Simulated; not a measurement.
# TbO2, PBE +U with spin-orbit coupling: a self-consistent calculation at fixed positions

Program: an electronic-structure code (development build), plane waves with its own PAW datasets. The cell is a known structure type with other elements put in, at an estimated volume. It was generated, and needn't be a real material.

## Input

Lengths are in Å, energies in eV and positions fractional. Keys for the starting density, mixing and convergence are left out.

```yaml
crystal:
  lattice:
    - [0.0, 2.54366412, 2.54366412]
    - [2.54366412, 0.0, 2.54366412]
    - [2.54366412, 2.54366412, 0.0]
  atoms:
    - { symbol: Tb, position: [0.0, 0.0, 0.0] }
    - { symbol: O, position: [0.25, 0.25, 0.25] }
    - { symbol: O, position: [0.75, 0.75, 0.75] }
kpoints:
  mp_grid: { grid: [6, 6, 6], shift: [0.0, 0.0, 0.0] }
magnetization:
  noncollinear: true
  spin_orbit: true
scf:
  occupations: { method: fermi_dirac, width: 0.0107 }
hamiltonian:
  pseudopotentials: { kind: paw_fr }
  xc: pbe
  hubbard:
    projectors: all-electron-ortho-atomic
    sites: [{ species: Tb, l: f, u: 4.75, j: 0.67 }]
basis:
  ecutwfc: 420
```

## Result

- Free energy: -11088.0880 eV per cell, -3696.0293 eV per atom (its zero depends on the PAW datasets)
- Energy extrapolated to zero smearing: -11088.0864 eV per cell
- Valence electrons: 31
- k-points at the start of the run: 112 (the crystal's symmetry wasn't imposed)
- Spin: spinor wavefunctions, with every site's spin moment under 0.01 μB

Electrons near each atom are the smooth valence density's integral over a sphere (radii in Å: Tb 1.40, O 0.95). The spheres may overlap, only waves up to 11 Å⁻¹ are summed, and the values aren't ionic charges.

| Atom | Electrons |
|---|---|
| Tb 1 | 17.29 |
| O 2 | 5.74 |
| O 3 | 5.74 |

Eigenvalues of the Hubbard occupation matrices (spin and orbital together):

- Tb 1 4f: 0.02 0.02 0.02 0.02 0.04 0.04 0.91 0.91 0.99 0.99 1.00 1.00 1.00 1.00

Long-wave Fourier components of the smooth valence density, as its integral over the cell times exp(-iG·r), in electrons:

| h k l | d, Å | Re | Im |
|---|---|---|---|
| 0 0 1 | 2.937 | 11.4 | 0.00 |
| 0 1 0 | 2.937 | 11.4 | 0.00 |
| 1 0 0 | 2.937 | 11.4 | 0.00 |
| 1 1 1 | 2.937 | 11.4 | 0.00 |
| 0 1 1 | 2.544 | 1.99 | 0.00 |
| 1 0 1 | 2.544 | 1.99 | 0.00 |
| 1 1 0 | 2.544 | 1.99 | 0.00 |
| 0 1 -1 | 1.799 | 11.6 | 0.00 |
| 1 0 -1 | 1.799 | 11.6 | 0.00 |
| 1 1 2 | 1.799 | 11.6 | 0.00 |
| 1 2 1 | 1.799 | 11.6 | 0.00 |
| 1 -1 0 | 1.799 | 11.6 | 0.00 |
| 2 1 1 | 1.799 | 11.6 | 0.00 |
| 0 1 2 | 1.534 | 4.81 | 0.00 |

A later search on this cell and these settings reached a lower state, so the state above isn't the ground state. An open f shell has many self-consistent states, and a run often ends in a higher one.
